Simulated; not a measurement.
# SrNd2NiO5, LDA +U: a self-consistent calculation at fixed positions

Program: an electronic-structure code (development build), plane waves with its own PAW datasets. The cell is a known structure type with other elements put in, then strained and with its atoms displaced. It was generated, and needn't be a real material.

## Input

Lengths are in Å, energies in eV and positions fractional. Keys for the starting density, mixing and convergence are left out.

```yaml
crystal:
  lattice:
    - [0.058119, 5.965429, -0.011458]
    - [3.764661, 0.037515, 0.040665]
    - [1.849533, 3.012722, -5.861685]
  atoms:
    - { symbol: Sr, position: [0.002873, 9.5e-05, 0.023502] }
    - { symbol: Nd, position: [0.684789, 0.174058, 0.598709], spin: 3.0 }
    - { symbol: Nd, position: [0.291795, 0.801847, 0.413401], spin: 3.0 }
    - { symbol: Ni, position: [0.564764, 0.536809, 0.961273], spin: -2.0 }
    - { symbol: O, position: [0.138321, 0.369703, 0.285435] }
    - { symbol: O, position: [0.588141, 0.387764, 0.29805] }
    - { symbol: O, position: [0.93195, 0.606564, 0.677695] }
    - { symbol: O, position: [0.421185, 0.602699, 0.693007] }
    - { symbol: O, position: [0.489357, 0.037998, 0.979283] }
kpoints:
  mp_grid: { grid: [4, 5, 3], shift: [0.0, 0.0, 0.5] }
magnetization:
  spin_polarized: true
scf:
  occupations: { method: fermi_dirac }
hamiltonian:
  pseudopotentials: { kind: paw }
  xc: lda
  hubbard:
    projectors: all-electron-ortho-atomic
    sites:
      - { species: Nd, l: f, u_eff: 2.45 }
      - { species: Ni, l: d, u_eff: 4.34 }
      - { species: O, l: p, u_eff: 0.0 }
    v: [{ species: [Nd, O], l: [f, p], v: 1.49, r_cut: 2.496 }]
basis:
  ecutwfc: 420
```

## Result

- Free energy: -26289.0984 eV per cell, -2921.0109 eV per atom (its zero depends on the PAW datasets)
- Energy extrapolated to zero smearing: -26289.0948 eV per cell
- Valence electrons: 86
- k-points at the start of the run: 31
- Spin: collinear
- Total spin moment of the cell: about 4.0 μB

Electrons near each atom are the smooth valence density's integral over a sphere (radii in Å: Sr 1.40, Nd 1.40, Ni 1.38, O 0.95). The spheres may overlap, only waves up to 11 Å⁻¹ are summed, and the values aren't ionic charges. The spin moments are the program's own, from other spheres that don't overlap.

| Atom | Electrons | Spin moment, μB |
|---|---|---|
| Sr 1 | 7.93 | 0.01 |
| Nd 2 | 11.74 | 2.84 |
| Nd 3 | 11.79 | 2.71 |
| Ni 4 | 17.75 | -1.47 |
| O 5 | 5.57 | -0.09 |
| O 6 | 5.60 | -0.10 |
| O 7 | 5.65 | -0.10 |
| O 8 | 5.63 | -0.10 |
| O 9 | 5.71 | -0.11 |

Long-wave Fourier components of the smooth valence density, as its integral over the cell times exp(-iG·r), in electrons:

| h k l | d, Å | Re | Im |
|---|---|---|---|
| 0 0 1 | 5.875 | 3.27 | 3.66 |
| 1 0 1 | 5.327 | -20.2 | 1.08 |
| 1 0 0 | 5.310 | -21.0 | 3.66 |
| 0 1 0 | 3.607 | -12.6 | 1.81 |
| 0 1 1 | 3.562 | -8.46 | -2.34 |
| 1 0 2 | 3.280 | -1.56 | -4.21 |
| 1 0 -1 | 3.268 | 1.62 | 9.90 |
| 1 1 1 | 3.212 | -0.60 | -7.64 |
| 1 -1 0 | 3.155 | 1.67 | -3.53 |
| 2 0 1 | 2.982 | 15.6 | -2.35 |
| 0 0 2 | 2.938 | 11.6 | 3.73 |
| 1 1 0 | 2.837 | 19.6 | -4.59 |
| 1 -1 1 | 2.803 | 22.7 | -3.28 |
| 1 1 2 | 2.799 | 23.4 | -2.70 |

This state isn't known to be the ground state. An open f shell has many self-consistent states, and a run often ends in a higher one.
